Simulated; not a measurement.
# Ni2Y2In4, HSE06: a self-consistent calculation at fixed positions

Program: an electronic-structure code (development build), plane waves with its own PAW datasets. The cell is strained, with displaced atoms. It was generated, and needn't be a real material.

## Input

Lengths are in Å, energies in eV and positions fractional. Keys for the starting density, mixing and convergence are left out.

```yaml
crystal:
  lattice:
    - [4.229835, 0.013026, -0.049536]
    - [2.09919, -5.136756, -0.025337]
    - [0.0838, -0.000798, -7.108623]
  atoms:
    - { symbol: Ni, position: [0.785142, 0.412217, 0.786363] }
    - { symbol: Ni, position: [0.262737, 0.582512, 0.27707] }
    - { symbol: "Y", position: [0.029561, 0.869356, 0.712375] }
    - { symbol: "Y", position: [0.935988, 0.171702, 0.295993] }
    - { symbol: In, position: [0.375001, 0.28023, 0.939638] }
    - { symbol: In, position: [0.666482, 0.691739, 0.469959] }
    - { symbol: In, position: [0.683807, 0.651419, 0.062877] }
    - { symbol: In, position: [0.345628, 0.292599, 0.546609] }
kpoints:
  mp_grid: { grid: [3, 2, 2], shift: [0, 0, 0] }
magnetization:
  spin_polarized: false
scf:
  occupations: { method: fermi_dirac, width: 0.013 }
hamiltonian:
  pseudopotentials: { kind: paw }
  xc: hse06
basis:
  ecutwfc: 420
```

## Result

The hybrid ran on the mesh above. Its free energy and density were then corrected to a 5×4×3 mesh, by adding the change that a PBE run showed between the two meshes.

- Free energy: -41786.1176 eV per cell, -5223.2647 eV per atom (its zero depends on the PAW datasets)
- Valence electrons: 110
- k-points at the start of the run: 8
- Spin: not polarised

Electrons near each atom are the smooth valence density's integral over a sphere (radii in Å: Ni 1.38, Y 1.40, In 1.40). The spheres may overlap, only waves up to 11 Å⁻¹ are summed, and the values aren't ionic charges.

| Atom | Electrons |
|---|---|
| Ni 1 | 18.04 |
| Ni 2 | 17.97 |
| Y 3 | 8.91 |
| Y 4 | 8.96 |
| In 5 | 11.69 |
| In 6 | 11.86 |
| In 7 | 11.74 |
| In 8 | 11.86 |

Long-wave Fourier components of the smooth valence density, as its integral over the cell times exp(-iG·r), in electrons:

| h k l | d, Å | Re | Im |
|---|---|---|---|
| 0 0 1 | 7.107 | -4.91 | 0.92 |
| 0 1 0 | 5.143 | -33.3 | -3.80 |
| 0 1 1 | 4.167 | 11.4 | -0.75 |
| 0 1 -1 | 4.166 | -19.1 | -7.38 |
| 1 0 0 | 3.920 | -5.14 | 3.41 |
| 1 1 0 | 3.903 | 2.63 | -2.48 |
| 0 0 2 | 3.554 | -10.2 | 10.3 |
| 1 0 1 | 3.464 | -18.4 | 9.63 |
| 1 1 1 | 3.453 | 9.02 | -8.87 |
| 1 0 -1 | 3.401 | 14.3 | 3.11 |
| 1 1 -1 | 3.390 | -10.5 | -0.90 |
| 0 1 2 | 2.924 | 16.2 | -7.21 |
| 0 1 -2 | 2.923 | 0.48 | 7.08 |
| 1 -1 0 | 2.671 | 13.7 | -3.22 |

This state isn't known to be the ground state.
